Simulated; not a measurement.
# TlS2Mo, r2SCAN0: a self-consistent calculation at fixed positions

Program: an electronic-structure code (development build), plane waves with its own PAW datasets. The cell is a known structure type with other elements put in, at an estimated volume. It was generated, and needn't be a real material.

## Input

Lengths are in Å, energies in eV and positions fractional. Keys for the starting density, mixing and convergence are left out.

```yaml
crystal:
  lattice:
    - [3.55403417, 0.0, 0.0]
    - [-1.77701659, 3.07788555, 0.0]
    - [-1.77701659, 1.02595821, 7.33978289]
  atoms:
    - { symbol: Tl, position: [0.1667, 0.8333, 0.5001] }
    - { symbol: S, position: [0.39, 0.61, 0.17] }
    - { symbol: Mo, position: [0.0, 0.0, 0.0], spin: 2.0 }
    - { symbol: S, position: [0.61, 0.39, 0.83] }
kpoints:
  mp_grid: { grid: [6, 6, 3], shift: [0, 0, 0] }
magnetization:
  spin_polarized: true
scf:
  occupations: { method: fermi_dirac }
hamiltonian:
  pseudopotentials: { kind: paw }
  xc: r2scan0
basis:
  ecutwfc: 500
```

## Result

- Free energy: -18235.7091 eV per cell, -4558.9273 eV per atom (its zero depends on the PAW datasets)
- Energy extrapolated to zero smearing: -18235.7072 eV per cell
- Valence electrons: 39
- k-points at the start of the run: 34
- Spin: collinear
- Total spin moment of the cell: about 3.0 μB

Electrons near each atom are the smooth valence density's integral over a sphere (radii in Å: Tl 1.40, S 1.32, Mo 1.40). The spheres may overlap, only waves up to 11 Å⁻¹ are summed, and the values aren't ionic charges. The spin moments are the program's own, from other spheres that don't overlap.

| Atom | Electrons | Spin moment, μB |
|---|---|---|
| Tl 1 | 11.19 | 0.04 |
| S 2 | 5.65 | 0.05 |
| Mo 3 | 12.87 | 1.94 |
| S 4 | 5.65 | 0.07 |

Long-wave Fourier components of the smooth valence density, as its integral over the cell times exp(-iG·r), in electrons:

| h k l | d, Å | Re | Im |
|---|---|---|---|
| 0 0 1 | 7.340 | 6.13 | 0.01 |
| 0 0 2 | 3.670 | 13.6 | -0.01 |
| 1 0 0 | 3.048 | 7.10 | -6.12 |
| 1 -1 -1 | 3.048 | 7.09 | 6.12 |
| 0 1 0 | 3.048 | 7.10 | 6.12 |
| 0 1 1 | 2.964 | 5.19 | -5.95 |
| 1 0 -1 | 2.964 | 5.19 | 5.95 |
| 1 -1 0 | 2.964 | 5.19 | -5.95 |
| 1 0 1 | 2.687 | -0.23 | 5.32 |
| 1 -1 -2 | 2.687 | -0.23 | -5.32 |
| 0 1 -1 | 2.687 | -0.23 | -5.32 |
| 0 1 2 | 2.523 | 12.6 | 4.90 |
| 1 0 -2 | 2.523 | 12.6 | -4.90 |
| 1 -1 1 | 2.523 | 12.6 | 4.90 |

This state isn't known to be the ground state.
